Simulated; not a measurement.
# K2La2O4, a composed functional: a self-consistent calculation at fixed positions

Program: an electronic-structure code (development build), plane waves with its own PAW datasets. The cell is a known structure type with other elements put in, at an estimated volume, with no exact symmetry. It was generated, and needn't be a real material.

## Input

Lengths are in Å, energies in eV and positions fractional. Keys for the starting density, mixing and convergence are left out.

```yaml
crystal:
  lattice:
    - [5.31067401, 3.09630543, -0.06657335]
    - [-1.77910039, 3.11167955, 0.04569293]
    - [1.67560759, 1.06640944, 6.04843572]
  atoms:
    - { symbol: K, position: [0.007645, 0.984887, 0.991686] }
    - { symbol: K, position: [0.505486, 0.477969, 0.978327] }
    - { symbol: La, position: [0.97991, 0.51729, 0.505337] }
    - { symbol: La, position: [0.52059, 0.990091, 0.510002] }
    - { symbol: O, position: [0.262471, 0.56294, 0.681149] }
    - { symbol: O, position: [0.760509, 0.016444, 0.725377] }
    - { symbol: O, position: [0.219051, 0.953271, 0.291738] }
    - { symbol: O, position: [0.727267, 0.515918, 0.280752] }
kpoints:
  mp_grid: { grid: [2, 4, 2], shift: [0, 0, 0] }
magnetization:
  spin_polarized: false
scf:
  occupations: { method: fermi_dirac }
hamiltonian:
  pseudopotentials: { kind: paw }
  xc:
    exchange: pbe
    correlation: pbe
    exx: { coeff: 0.488, omega: 0.114 }
basis:
  ecutwfc: 420
```

## Result

The hybrid ran on the mesh above. Its free energy and density were then corrected to a 3×5×3 mesh, by adding the change that a PBE run showed between the two meshes.

- Free energy: -17875.4069 eV per cell, -2234.4259 eV per atom (its zero depends on the PAW datasets)
- Valence electrons: 64
- k-points at the start of the run: 12
- Spin: not polarised

Electrons near each atom are the smooth valence density's integral over a sphere (radii in Å: K 1.40, La 1.40, O 0.95). The spheres may overlap, only waves up to 11 Å⁻¹ are summed, and the values aren't ionic charges.

| Atom | Electrons |
|---|---|
| K 1 | 7.94 |
| K 2 | 7.94 |
| La 3 | 8.33 |
| La 4 | 8.34 |
| O 5 | 5.78 |
| O 6 | 5.80 |
| O 7 | 5.71 |
| O 8 | 5.75 |

Long-wave Fourier components of the smooth valence density, as the integral over the cell of the density times exp(-iG·r), in electrons:

| h k l | d, Å | Re | Im |
|---|---|---|---|
| 0 0 1 | 6.068 | -7.38 | 1.82 |
| 1 0 0 | 5.862 | 0.24 | 1.96 |
| 1 0 1 | 5.043 | -0.42 | -1.16 |
| 1 0 -1 | 3.696 | 0.44 | 1.17 |
| 0 1 0 | 3.583 | 0.24 | 4.12 |
| 0 1 1 | 3.121 | 1.59 | -1.44 |
| 1 0 2 | 3.103 | -1.56 | -0.95 |
| 1 1 0 | 3.058 | 7.43 | 0.96 |
| 1 -1 0 | 3.057 | 1.11 | -1.86 |
| 0 1 -1 | 3.052 | 0.24 | -2.69 |
| 0 0 2 | 3.034 | 2.33 | 0.21 |
| 2 0 1 | 3.019 | 2.74 | 0.63 |
| 1 1 1 | 2.951 | -0.63 | 1.03 |
| 2 0 0 | 2.931 | -0.33 | -2.55 |

This state isn't known to be the ground state.
